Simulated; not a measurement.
# Gd3Pd3Cd3, PBE: a self-consistent calculation at fixed positions

Program: an electronic-structure code (development build), plane waves with its own PAW datasets. The cell is strained, with displaced atoms. It was generated, and needn't be a real material.

## Input

Lengths are in Å, energies in eV and positions fractional. Keys for the starting density, mixing and convergence are left out.

```yaml
crystal:
  lattice:
    - [3.972523, 6.922781, 0.090714]
    - [-3.764466, 6.802659, 0.084239]
    - [0.003346, 0.052194, 4.014377]
  atoms:
    - { symbol: Gd, position: [0.607099, 0.397587, 0.982566] }
    - { symbol: Gd, position: [0.413563, 0.997609, 0.973175] }
    - { symbol: Gd, position: [0.011832, 0.603972, 0.969802] }
    - { symbol: Pd, position: [0.006918, 0.992484, 0.024518] }
    - { symbol: Pd, position: [0.669471, 0.659361, 0.518159] }
    - { symbol: Pd, position: [0.31871, 0.353723, 0.480291] }
    - { symbol: Cd, position: [0.247209, 0.761421, 0.502578] }
    - { symbol: Cd, position: [0.756522, 0.0096, 0.498695] }
    - { symbol: Cd, position: [0.02437, 0.234665, 0.517288] }
kpoints:
  mp_grid: { grid: [3, 3, 5], shift: [0.0, 0.5, 0.5] }
magnetization:
  spin_polarized: false
scf:
  occupations: { method: fermi_dirac }
  lower_state_search: "off"
hamiltonian:
  pseudopotentials: { kind: paw }
  xc: pbe
basis:
  ecutwfc: 420
```

## Result

- Free energy: -73663.2836 eV per cell, -8184.8093 eV per atom (its zero depends on the PAW datasets)
- Energy extrapolated to zero smearing: -73661.9295 eV per cell
- Valence electrons: 168
- k-points at the start of the run: 23
- Spin: not polarised

Electrons near each atom are the smooth valence density's integral over a sphere (radii in Å: Gd 1.40, Pd 1.40, Cd 1.40). The spheres may overlap, only waves up to 11 Å⁻¹ are summed, and the values aren't ionic charges.

| Atom | Electrons |
|---|---|
| Gd 1 | 15.79 |
| Gd 2 | 15.78 |
| Gd 3 | 15.81 |
| Pd 4 | 17.37 |
| Pd 5 | 17.22 |
| Pd 6 | 17.25 |
| Cd 7 | 18.84 |
| Cd 8 | 18.81 |
| Cd 9 | 18.80 |

Long-wave Fourier components of the smooth valence density, as its integral over the cell times exp(-iG·r), in electrons:

| h k l | d, Å | Re | Im |
|---|---|---|---|
| 1 1 0 | 6.859 | 10.6 | 0.75 |
| 1 0 0 | 6.827 | 10.6 | -3.58 |
| 0 1 0 | 6.651 | 9.50 | 0.85 |
| 0 0 1 | 4.013 | -23.1 | 5.58 |
| 2 1 0 | 3.990 | 9.55 | 0.45 |
| 1 2 0 | 3.884 | 11.5 | 3.13 |
| 1 -1 0 | 3.867 | 10.7 | 4.67 |
| 1 1 1 | 3.503 | 6.98 | -1.89 |
| 1 0 1 | 3.481 | -0.26 | 1.59 |
| 0 1 1 | 3.454 | 1.78 | -1.64 |
| 1 0 -1 | 3.439 | 3.43 | 3.48 |
| 2 2 0 | 3.429 | 2.38 | 1.45 |
| 1 1 -1 | 3.426 | -1.20 | 5.80 |
| 0 1 -1 | 3.419 | 5.11 | 3.50 |

This state isn't known to be the ground state.
